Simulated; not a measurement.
# Sn2Lu2Au2, a composed functional: a self-consistent calculation at fixed positions

Program: an electronic-structure code (development build), plane waves with its own PAW datasets. The cell is a known structure type with other elements put in, then strained and with its atoms displaced. It was generated, and needn't be a real material.

## Input

Lengths are in Å, energies in eV and positions fractional. Keys for the starting density, mixing and convergence are left out.

```yaml
crystal:
  lattice:
    - [4.660839, -0.0349, -0.074314]
    - [-2.360643, 4.116707, -0.062317]
    - [-0.115952, -0.179219, 7.334471]
  atoms:
    - { symbol: Sn, position: [0.34938, 0.643443, 0.278929] }
    - { symbol: Sn, position: [0.683163, 0.329103, 0.778125] }
    - { symbol: Lu, position: [0.978827, 0.996998, 0.009278] }
    - { symbol: Lu, position: [0.97675, 0.007041, 0.510007] }
    - { symbol: Au, position: [0.358701, 0.632095, 0.672727] }
    - { symbol: Au, position: [0.678355, 0.31545, 0.168307] }
kpoints:
  mp_grid: { grid: [5, 5, 3], shift: [0.5, 0.5, 0.0] }
magnetization:
  spin_polarized: false
scf:
  occupations: { method: fermi_dirac, width: 0.0481 }
  lower_state_search: "off"
hamiltonian:
  pseudopotentials: { kind: paw }
  xc: { exchange: rpbe, correlation: pbe }
basis:
  ecutwfc: 420
```

## Result

- Free energy: -67885.6998 eV per cell, -11314.2833 eV per atom (its zero depends on the PAW datasets)
- Energy extrapolated to zero smearing: -67885.6976 eV per cell
- Valence electrons: 116
- k-points at the start of the run: 38
- Spin: not polarised

Electrons near each atom are the smooth valence density's integral over a sphere (radii in Å: Sn 1.40, Lu 1.40, Au 1.40). The spheres may overlap, only waves up to 11 Å⁻¹ are summed, and the values aren't ionic charges.

| Atom | Electrons |
|---|---|
| Sn 1 | 12.37 |
| Sn 2 | 12.38 |
| Lu 3 | 22.84 |
| Lu 4 | 22.86 |
| Au 5 | 17.99 |
| Au 6 | 17.97 |

Long-wave Fourier components of the smooth valence density, as the integral over the cell of the density times exp(-iG·r), in electrons:

| h k l | d, Å | Re | Im |
|---|---|---|---|
| 0 0 1 | 7.325 | 0.37 | 0.34 |
| 0 1 0 | 4.095 | 13.0 | -4.09 |
| 1 -1 0 | 4.078 | 18.7 | 11.1 |
| 1 0 0 | 4.022 | 13.8 | 8.36 |
| 0 0 2 | 3.663 | 5.14 | -20.9 |
| 0 1 -1 | 3.652 | 6.03 | -10.5 |
| 1 0 -1 | 3.605 | -2.34 | 14.2 |
| 1 -1 -1 | 3.569 | 0.79 | -18.4 |
| 1 -1 1 | 3.557 | -8.24 | -12.7 |
| 0 1 1 | 3.502 | -2.15 | -14.0 |
| 1 0 1 | 3.451 | 5.17 | 12.4 |
| 0 1 -2 | 2.799 | 48.7 | -1.96 |
| 1 0 -2 | 2.781 | 43.8 | 0.37 |
| 1 -1 -2 | 2.730 | 40.4 | 0.94 |

This state isn't known to be the ground state.
